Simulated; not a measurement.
# Cu4Nd4Mg2, r2SCAN: a self-consistent calculation at fixed positions

Program: an electronic-structure code (development build), plane waves with its own PAW datasets. The cell is strained, with displaced atoms. It was generated, and needn't be a real material.

## Input

Lengths are in Å, energies in eV and positions fractional. Keys for the starting density, mixing and convergence are left out.

```yaml
crystal:
  lattice:
    - [8.1022, 0.10463, 0.026381]
    - [0.10463, 7.7679, -0.302035]
    - [0.013017, -0.149034, 4.01012]
  atoms:
    - { symbol: Cu, position: [0.382244, 0.89068, 0.009286] }
    - { symbol: Cu, position: [0.126179, 0.387773, 0.984434] }
    - { symbol: Cu, position: [0.62645, 0.116081, 0.99055] }
    - { symbol: Cu, position: [0.884301, 0.629204, 0.995979] }
    - { symbol: Nd, position: [0.170002, 0.669848, 0.493479] }
    - { symbol: Nd, position: [0.328352, 0.159773, 0.490932] }
    - { symbol: Nd, position: [0.820974, 0.327692, 0.490216] }
    - { symbol: Nd, position: [0.669351, 0.823836, 0.502648] }
    - { symbol: Mg, position: [0.001853, 0.005955, 0.98753] }
    - { symbol: Mg, position: [0.490255, 0.505267, 0.019739] }
kpoints:
  mp_grid: { grid: [3, 3, 5], shift: [0.0, 0.5, 0.0] }
magnetization:
  spin_polarized: false
scf:
  occupations: { method: fermi_dirac }
  lower_state_search: standard
hamiltonian:
  pseudopotentials: { kind: paw }
  xc: r2scan
basis:
  ecutwfc: 500
```

## Result

- Free energy: -59748.3264 eV per cell, -5974.8326 eV per atom (its zero depends on the PAW datasets)
- Energy extrapolated to zero smearing: -59747.5666 eV per cell
- Valence electrons: 152
- k-points at the start of the run: 23
- Spin: not polarised

Electrons near each atom are the smooth valence density's integral over a sphere (radii in Å: Cu 1.40, Nd 1.40, Mg 1.40). The spheres may overlap, only waves up to 11 Å⁻¹ are summed, and the values aren't ionic charges.

| Atom | Electrons |
|---|---|
| Cu 1 | 18.47 |
| Cu 2 | 18.42 |
| Cu 3 | 18.44 |
| Cu 4 | 18.44 |
| Nd 5 | 11.48 |
| Nd 6 | 11.50 |
| Nd 7 | 11.46 |
| Nd 8 | 11.49 |
| Mg 9 | 8.85 |
| Mg 10 | 8.83 |

Long-wave Fourier components of the smooth valence density, as its integral over the cell times exp(-iG·r), in electrons:

| h k l | d, Å | Re | Im |
|---|---|---|---|
| 1 0 0 | 8.100 | -0.37 | -0.61 |
| 0 1 0 | 7.749 | 1.66 | 1.32 |
| 1 1 0 | 5.676 | -30.1 | 2.17 |
| 1 -1 0 | 5.526 | -29.4 | 0.28 |
| 2 0 0 | 4.050 | -1.05 | -0.11 |
| 0 0 1 | 4.001 | 45.8 | 0.39 |
| 0 2 0 | 3.875 | 4.42 | -2.57 |
| 0 1 -1 | 3.671 | -0.46 | 0.05 |
| 2 1 0 | 3.629 | -18.9 | 4.58 |
| 1 0 1 | 3.599 | -0.33 | 1.95 |
| 1 0 -1 | 3.576 | 1.44 | -3.52 |
| 2 -1 0 | 3.550 | 19.1 | -1.79 |
| 1 2 0 | 3.532 | 17.0 | -6.59 |
| 1 -2 0 | 3.459 | -21.9 | -3.72 |

This state isn't known to be the ground state.
